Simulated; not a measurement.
# Pu2O4, PBE +U: a self-consistent calculation at fixed positions

Program: an electronic-structure code (development build), plane waves with its own PAW datasets. The cell is a known structure type with other elements put in, at an estimated volume. It was generated, and needn't be a real material.

## Input

Lengths are in Å, energies in eV and positions fractional. Keys for the starting density, mixing and convergence are left out.

```yaml
crystal:
  lattice:
    - [2.72526714, 2.72526714, 0.0]
    - [-2.72526714, 2.72526714, 0.0]
    - [0.0, 0.0, 5.45053428]
  atoms:
    - { symbol: Pu, position: [0.0, 0.0, 0.0], spin: 4.0 }
    - { symbol: Pu, position: [0.5, 0.5, 0.5], spin: 4.0 }
    - { symbol: O, position: [0.5, 0.0, 0.25] }
    - { symbol: O, position: [0.0, 0.5, 0.75] }
    - { symbol: O, position: [0.5, 0.0, 0.75] }
    - { symbol: O, position: [0.0, 0.5, 0.25] }
kpoints:
  mp_grid: { grid: [5, 5, 4], shift: [0.0, 0.0, 0.0] }
magnetization:
  spin_polarized: true
scf:
  occupations: { method: fermi_dirac, width: 0.0301 }
hamiltonian:
  pseudopotentials: { kind: paw }
  xc: pbe
  hubbard:
    projectors: all-electron-ortho-atomic
    sites: [{ species: Pu, l: f, u_eff: 4.9 }]
basis:
  ecutwfc: 420
```

## Result

- Free energy: -32418.2137 eV per cell, -5403.0356 eV per atom (its zero depends on the PAW datasets)
- Energy extrapolated to zero smearing: -32418.2137 eV per cell
- Valence electrons: 56
- k-points at the start of the run: 51 (the crystal's symmetry wasn't imposed)
- Spin: collinear
- Total spin moment of the cell: about 8.0 μB

Electrons near each atom are the smooth valence density's integral over a sphere (radii in Å: Pu 1.40, O 0.95). The spheres may overlap, only waves up to 11 Å⁻¹ are summed, and the values aren't ionic charges. The spin moments are the program's own, from other spheres that don't overlap.

| Atom | Electrons | Spin moment, μB |
|---|---|---|
| Pu 1 | 13.13 | 3.72 |
| Pu 2 | 13.13 | 3.72 |
| O 3 | 5.73 | -0.06 |
| O 4 | 5.73 | -0.06 |
| O 5 | 5.73 | -0.06 |
| O 6 | 5.73 | -0.06 |

Long-wave Fourier components of the smooth valence density, as the integral over the cell of the density times exp(-iG·r), in electrons:

| h k l | d, Å | Re | Im |
|---|---|---|---|
| 0 1 1 | 3.147 | 15.6 | 0.00 |
| 0 1 -1 | 3.147 | 15.6 | 0.00 |
| 1 0 1 | 3.147 | 15.6 | 0.00 |
| 1 0 -1 | 3.147 | 15.6 | 0.00 |
| 0 0 2 | 2.725 | -4.28 | 0.00 |
| 1 1 0 | 2.725 | -4.29 | 0.00 |
| 1 -1 0 | 2.725 | -4.29 | 0.00 |
| 0 2 0 | 1.927 | 17.6 | 0.00 |
| 1 1 2 | 1.927 | 17.7 | 0.00 |
| 1 1 -2 | 1.927 | 17.7 | 0.00 |
| 1 -1 2 | 1.927 | 17.7 | 0.00 |
| 1 -1 -2 | 1.927 | 17.7 | 0.00 |
| 2 0 0 | 1.927 | 17.6 | 0.00 |
| 1 2 0 | 1.724 | -0.06 | 0.00 |

This state isn't known to be the ground state. An open f shell has many self-consistent states, and a run often ends in a higher one.
